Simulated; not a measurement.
# Ba2F2Zn2Sb2, r2SCAN: a self-consistent calculation at fixed positions

Program: an electronic-structure code (development build), plane waves with its own PAW datasets. The cell is strained, with displaced atoms. It was generated, and needn't be a real material.

## Input

Lengths are in Å, energies in eV and positions fractional. Keys for the starting density, mixing and convergence are left out.

```yaml
crystal:
  lattice:
    - [4.377116, -0.013598, 0.002658]
    - [-0.013598, 4.362461, 0.004694]
    - [0.005856, 0.010341, 9.593048]
  atoms:
    - { symbol: Ba, position: [0.737487, 0.739012, 0.337123] }
    - { symbol: Ba, position: [0.235175, 0.236893, 0.650707] }
    - { symbol: F, position: [0.286436, 0.749027, 0.516798] }
    - { symbol: F, position: [0.781399, 0.241881, 0.494348] }
    - { symbol: Zn, position: [0.268083, 0.796804, 0.012551] }
    - { symbol: Zn, position: [0.800371, 0.193134, 0.999779] }
    - { symbol: Sb, position: [0.236254, 0.268843, 0.158691] }
    - { symbol: Sb, position: [0.714682, 0.748929, 0.81599] }
kpoints:
  mp_grid: { grid: [4, 4, 2], shift: [0.0, 0.5, 0.5] }
magnetization:
  spin_polarized: false
scf:
  occupations: { method: fermi_dirac, width: 0.0206 }
  lower_state_search: "off"
hamiltonian:
  pseudopotentials: { kind: paw }
  xc: r2scan
basis:
  ecutwfc: 500
```

## Result

- Free energy: -33207.4263 eV per cell, -4150.9283 eV per atom (its zero depends on the PAW datasets)
- Energy extrapolated to zero smearing: -33207.4263 eV per cell
- Valence electrons: 88
- k-points at the start of the run: 16
- Spin: not polarised

Electrons near each atom are the smooth valence density's integral over a sphere (radii in Å: Ba 1.40, F 0.96, Zn 1.40, Sb 1.40). The spheres may overlap, only waves up to 11 Å⁻¹ are summed, and the values aren't ionic charges.

| Atom | Electrons |
|---|---|
| Ba 1 | 7.36 |
| Ba 2 | 7.41 |
| F 3 | 6.74 |
| F 4 | 6.74 |
| Zn 5 | 11.30 |
| Zn 6 | 11.30 |
| Sb 7 | 13.40 |
| Sb 8 | 13.27 |

Long-wave Fourier components of the smooth valence density, as its integral over the cell times exp(-iG·r), in electrons:

| h k l | d, Å | Re | Im |
|---|---|---|---|
| 0 0 1 | 9.593 | 12.9 | 0.36 |
| 0 0 2 | 4.796 | 15.2 | -4.92 |
| 1 0 0 | 4.377 | 0.32 | -0.64 |
| 0 1 0 | 4.362 | 5.28 | 0.26 |
| 1 0 1 | 3.984 | -8.72 | -4.09 |
| 1 0 -1 | 3.980 | 11.8 | 0.66 |
| 0 1 1 | 3.974 | -5.67 | 0.52 |
| 0 1 -1 | 3.968 | 15.7 | -2.37 |
| 1 0 2 | 3.235 | -22.9 | -5.38 |
| 1 0 -2 | 3.231 | 28.2 | -0.63 |
| 0 1 2 | 3.231 | -13.4 | -3.00 |
| 0 1 -2 | 3.224 | 26.0 | -3.11 |
| 0 0 3 | 3.198 | -4.69 | -4.36 |
| 1 -1 0 | 3.099 | -0.93 | 10.5 |

This state isn't known to be the ground state.
